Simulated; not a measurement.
# CoFe, PBE with spin-orbit coupling: a self-consistent calculation at fixed positions

Program: an electronic-structure code (development build), plane waves with its own PAW datasets. The cell matches entry 9004229 of the Crystallography Open Database, at 1.036 times its volume per atom.

## Input

Lengths are in Å, energies in eV and positions fractional. Keys for the starting density, mixing and convergence are left out.

```yaml
crystal:
  lattice:
    - [2.890876, 0.0, 0.0]
    - [0.0, 2.890876, 0.0]
    - [0.0, 0.0, 2.890876]
  atoms:
    - { symbol: Co, position: [0.0, 0.0, 0.0], spin: 3, spin_axis: [-0.81535, -0.55316, 0.17096] }
    - { symbol: Fe, position: [0.5, 0.5, 0.5], spin: 4, spin_axis: [-0.81535, -0.55316, 0.17096] }
kpoints:
  mp_grid: { grid: [6, 6, 6], shift: [0.0, 0.0, 0.0] }
magnetization:
  noncollinear: true
  spin_orbit: true
scf:
  occupations: { method: gaussian, width: 0.0199 }
hamiltonian:
  pseudopotentials: { kind: paw_fr }
  xc: pbe
basis:
  ecutwfc: 420
```

## Result

- Free energy: -9607.1829 eV per cell, -4803.5915 eV per atom (its zero depends on the PAW datasets)
- Energy extrapolated to zero smearing: -9607.1829 eV per cell
- Valence electrons: 33
- k-points at the start of the run: 112
- Spin: spinor wavefunctions
- Total spin moment of the cell: about (-3.9, -2.6, 0.8) μB

Electrons near each atom are the smooth valence density's integral over a sphere (radii in Å: Co 1.39, Fe 1.40). The spheres may overlap, only waves up to 11 Å⁻¹ are summed, and the values aren't ionic charges. The spin moments are the program's own, under a smooth weight round each atom that overlaps its neighbours', so an atom can show some of a neighbour's spin and they needn't add up to the total.

| Atom | Electrons | Spin moment (x, y, z), μB |
|---|---|---|
| Co 1 | 16.70 | -1.53, -1.04, 0.32 |
| Fe 2 | 15.67 | -2.29, -1.55, 0.48 |

Long-wave Fourier components of the smooth valence density, as its integral over the cell times exp(-iG·r), in electrons:

| h k l | d, Å | Re | Im |
|---|---|---|---|
| 0 0 1 | 2.891 | 1.18 | 0.00 |
| 0 1 0 | 2.891 | 1.18 | 0.00 |
| 1 0 0 | 2.891 | 1.18 | 0.00 |
| 0 1 1 | 2.044 | 18.2 | 0.00 |
| 0 1 -1 | 2.044 | 18.2 | 0.00 |
| 1 0 1 | 2.044 | 18.2 | 0.00 |
| 1 0 -1 | 2.044 | 18.2 | 0.00 |
| 1 1 0 | 2.044 | 18.2 | 0.00 |
| 1 -1 0 | 2.044 | 18.2 | 0.00 |
| 1 1 1 | 1.669 | 1.14 | 0.00 |
| 1 1 -1 | 1.669 | 1.14 | 0.00 |
| 1 -1 1 | 1.669 | 1.14 | 0.00 |
| 1 -1 -1 | 1.669 | 1.14 | 0.00 |
| 0 0 2 | 1.445 | 12.3 | 0.00 |

This state isn't known to be the ground state.
